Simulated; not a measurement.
# As2Fe2Se6, B3LYP: a self-consistent calculation at fixed positions

Program: an electronic-structure code (development build), plane waves with its own PAW datasets. The cell is a known structure type with other elements put in, at an estimated volume. It was generated, and needn't be a real material.

## Input

Lengths are in Å, energies in eV and positions fractional. Keys for the starting density, mixing and convergence are left out.

```yaml
crystal:
  lattice:
    - [6.246564, 0.0, 0.0]
    - [3.123282, -5.410741, 0.0]
    - [2.10801, 0.0, -6.809902]
  atoms:
    - { symbol: As, position: [0.0571, 0.0, 0.8292] }
    - { symbol: As, position: [0.9429, 0.0, 0.1708] }
    - { symbol: Fe, position: [0.3328, 0.3344, 0.0] }
    - { symbol: Fe, position: [0.6672, 0.6656, 0.0] }
    - { symbol: Se, position: [0.7508, 0.0, 0.7526] }
    - { symbol: Se, position: [0.2492, 0.0, 0.2474] }
    - { symbol: Se, position: [0.414, 0.6682, 0.7521] }
    - { symbol: Se, position: [0.9178, 0.6682, 0.2479] }
    - { symbol: Se, position: [0.586, 0.3318, 0.2479] }
    - { symbol: Se, position: [0.0822, 0.3318, 0.7521] }
kpoints:
  mp_grid: { grid: [2, 2, 2], shift: [0, 0, 0] }
magnetization:
  spin_polarized: false
scf:
  occupations: { method: gaussian, width: 0.0281 }
hamiltonian:
  pseudopotentials: { kind: paw }
  xc: b3lyp
basis:
  ecutwfc: 420
```

## Result

The hybrid ran on the mesh above. Its free energy and density were then corrected to a 4×4×3 mesh, by adding the change that a BLYP run showed between the two meshes.

- Free energy: -51576.1144 eV per cell, -5157.6114 eV per atom (its zero depends on the PAW datasets)
- Valence electrons: 158
- k-points at the start of the run: 6
- Spin: not polarised

Electrons near each atom are the smooth valence density's integral over a sphere (radii in Å: As 1.40, Fe 1.40, Se 1.40). The spheres may overlap, only waves up to 11 Å⁻¹ are summed, and the values aren't ionic charges.

| Atom | Electrons |
|---|---|
| As 1 | 15.02 |
| As 2 | 15.02 |
| Fe 3 | 15.21 |
| Fe 4 | 15.21 |
| Se 5 | 15.21 |
| Se 6 | 15.21 |
| Se 7 | 15.22 |
| Se 8 | 15.22 |
| Se 9 | 15.22 |
| Se 10 | 15.22 |

Long-wave Fourier components of the smooth valence density, as its integral over the cell times exp(-iG·r), in electrons:

| h k l | d, Å | Re | Im |
|---|---|---|---|
| 0 0 1 | 6.810 | 43.8 | 0.00 |
| 0 1 0 | 5.411 | 11.8 | 0.00 |
| 1 0 0 | 5.225 | 10.3 | 0.00 |
| 1 1 0 | 5.225 | 10.3 | 0.00 |
| 1 0 1 | 4.787 | 5.30 | 0.00 |
| 1 1 1 | 4.787 | 5.30 | 0.00 |
| 0 1 1 | 4.236 | -1.94 | 0.00 |
| 0 1 -1 | 4.236 | -1.94 | 0.00 |
| 1 0 -1 | 3.708 | -9.57 | 0.00 |
| 1 1 -1 | 3.708 | -9.57 | 0.00 |
| 0 0 2 | 3.405 | -57.4 | 0.00 |
| 1 0 2 | 3.266 | -16.8 | 0.00 |
| 1 1 2 | 3.266 | -16.8 | 0.00 |
| 2 1 1 | 3.089 | 42.3 | 0.00 |

This state isn't known to be the ground state.
